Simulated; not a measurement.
# Ag2Al2S4, a composed functional: a self-consistent calculation at fixed positions

Program: an electronic-structure code (development build), plane waves with its own PAW datasets. The cell matches entry 1509153 of the Crystallography Open Database, at 1.040 times its volume per atom.

## Input

Lengths are in Å, energies in eV and positions fractional. Keys for the starting density, mixing and convergence are left out.

```yaml
crystal:
  lattice:
    - [-2.88509455, 2.88509455, 5.1977296]
    - [2.88509455, -2.88509455, 5.1977296]
    - [2.88509455, 2.88509455, -5.1977296]
  atoms:
    - { symbol: Ag, position: [0.0, 0.0, 0.0] }
    - { symbol: Ag, position: [0.75, 0.25, 0.5] }
    - { symbol: Al, position: [0.5, 0.5, 0.0] }
    - { symbol: Al, position: [0.25, 0.75, 0.5] }
    - { symbol: S, position: [0.375, 0.425, 0.55] }
    - { symbol: S, position: [0.575, 0.125, 0.95] }
    - { symbol: S, position: [0.875, 0.825, 0.45] }
    - { symbol: S, position: [0.175, 0.625, 0.05] }
kpoints:
  mp_grid: { grid: [4, 4, 5], shift: [0.5, 0.5, 0.0] }
magnetization:
  spin_polarized: false
scf:
  occupations: { method: cold, width: 0.0108 }
  lower_state_search: "off"
hamiltonian:
  pseudopotentials: { kind: paw }
  xc: { exchange: { rpbe: 0.72, rpw86: 0.28 }, correlation: lyp }
basis:
  ecutwfc: 420
```

## Result

- Free energy: -19944.7198 eV per cell, -2493.0900 eV per atom (its zero depends on the PAW datasets)
- Energy extrapolated to zero smearing: -19944.7198 eV per cell
- Valence electrons: 68
- k-points at the start of the run: 26
- Spin: not polarised

Electrons near each atom are the smooth valence density's integral over a sphere (radii in Å: Ag 1.40, Al 1.40, S 1.32). The spheres may overlap, only waves up to 11 Å⁻¹ are summed, and the values aren't ionic charges.

| Atom | Electrons |
|---|---|
| Ag 1 | 18.01 |
| Ag 2 | 18.01 |
| Al 3 | 2.48 |
| Al 4 | 2.48 |
| S 5 | 5.52 |
| S 6 | 5.52 |
| S 7 | 5.52 |
| S 8 | 5.52 |

Long-wave Fourier components of the smooth valence density, as its integral over the cell times exp(-iG·r), in electrons:

| h k l | d, Å | Re | Im |
|---|---|---|---|
| 0 1 0 | 5.045 | 12.7 | -12.7 |
| 0 1 -1 | 5.045 | 12.7 | 12.7 |
| 1 0 0 | 5.045 | 12.7 | 12.7 |
| 1 0 -1 | 5.045 | 12.7 | -12.7 |
| 0 2 -1 | 3.209 | 27.7 | -11.4 |
| 1 1 0 | 3.209 | 27.7 | 11.4 |
| 1 1 -2 | 3.209 | 27.7 | 11.4 |
| 2 0 -1 | 3.209 | 27.7 | -11.4 |
| 1 2 -1 | 2.971 | 13.4 | 13.4 |
| 1 2 -2 | 2.971 | 13.4 | -13.4 |
| 2 1 -2 | 2.971 | 13.4 | 13.4 |
| 2 1 -1 | 2.971 | 13.4 | -13.4 |
| 1 -1 1 | 2.885 | 16.5 | 0.00 |
| 1 -1 -1 | 2.885 | 16.5 | 0.00 |

This state isn't known to be the ground state.
